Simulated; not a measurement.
# Na4HgP2W4Hf2, a composed functional: a self-consistent calculation at fixed positions

Program: an electronic-structure code (development build), plane waves with its own PAW datasets. The cell is a stack of two films. It was generated, and needn't be a real material.

## Input

Lengths are in Å, energies in eV and positions fractional. Keys for the starting density, mixing and convergence are left out.

```yaml
crystal:
  lattice:
    - [5.070751, -0.101699, -0.075202]
    - [-2.4473, -4.327303, 0.070468]
    - [-0.187575, -0.094663, 12.802598]
  atoms:
    - { symbol: Na, position: [0.098525, 0.178193, 0.072031] }
    - { symbol: Na, position: [0.769455, 0.518659, 0.534846] }
    - { symbol: Hg, position: [0.448972, 0.866409, 0.307316] }
    - { symbol: P, position: [0.438693, 0.854215, 0.474638] }
    - { symbol: P, position: [0.448064, 0.867261, 0.132292] }
    - { symbol: Na, position: [0.110423, 0.189336, 0.431213] }
    - { symbol: Na, position: [0.77728, 0.535205, 0.178989] }
    - { symbol: W, position: [0.584371, 0.810184, 0.676711] }
    - { symbol: W, position: [0.09187, 0.82959, 0.683888] }
    - { symbol: W, position: [0.07705, 0.331313, 0.685948] }
    - { symbol: W, position: [0.92616, 0.989504, 0.864658] }
    - { symbol: Hf, position: [0.599621, 0.323271, 0.821434] }
    - { symbol: Hf, position: [0.255378, 0.649699, 0.916501] }
kpoints:
  mp_grid: { grid: [4, 4, 2], shift: [0.0, 0.0, 0.0] }
magnetization:
  spin_polarized: false
scf:
  occupations: { method: fermi_dirac }
  lower_state_search: "off"
hamiltonian:
  pseudopotentials: { kind: paw }
  xc: { exchange: r2scan, correlation: pbesol }
basis:
  ecutwfc: 500
```

## Result

- Free energy: -94449.6960 eV per cell, -7265.3612 eV per atom (its zero depends on the PAW datasets)
- Energy extrapolated to zero smearing: -94449.5445 eV per cell
- Valence electrons: 174
- k-points at the start of the run: 20
- Spin: not polarised

Electrons near each atom are the smooth valence density's integral over a sphere (radii in Å: Na 1.40, Hg 1.40, P 1.39, W 1.40, Hf 1.40). The spheres may overlap, only waves up to 11 Å⁻¹ are summed, and the values aren't ionic charges.

| Atom | Electrons |
|---|---|
| Na 1 | 8.38 |
| Na 2 | 8.57 |
| Hg 3 | 19.02 |
| P 4 | 4.86 |
| P 5 | 4.66 |
| Na 6 | 8.27 |
| Na 7 | 8.24 |
| W 8 | 12.78 |
| W 9 | 12.94 |
| W 10 | 12.88 |
| W 11 | 12.49 |
| Hf 12 | 23.95 |
| Hf 13 | 23.87 |

Long-wave Fourier components of the smooth valence density, as its integral over the cell times exp(-iG·r), in electrons:

| h k l | d, Å | Re | Im |
|---|---|---|---|
| 0 0 1 | 12.797 | 11.9 | 46.5 |
| 0 0 2 | 6.399 | -25.4 | 22.3 |
| 1 0 0 | 4.463 | -6.84 | -10.8 |
| 0 1 0 | 4.375 | -2.07 | 13.7 |
| 1 -1 0 | 4.309 | -15.7 | 9.14 |
| 0 0 3 | 4.266 | -5.44 | 8.74 |
| 1 0 -1 | 4.239 | 4.52 | -19.2 |
| 1 0 1 | 4.191 | -2.70 | 0.32 |
| 0 1 1 | 4.160 | -1.30 | -15.2 |
| 1 -1 -1 | 4.126 | -11.0 | -3.69 |
| 0 1 -1 | 4.120 | -17.1 | 10.8 |
| 1 -1 1 | 4.043 | 2.57 | 6.16 |
| 1 0 -2 | 3.693 | 5.74 | 4.30 |
| 0 1 2 | 3.638 | -5.58 | 1.36 |

This state isn't known to be the ground state.
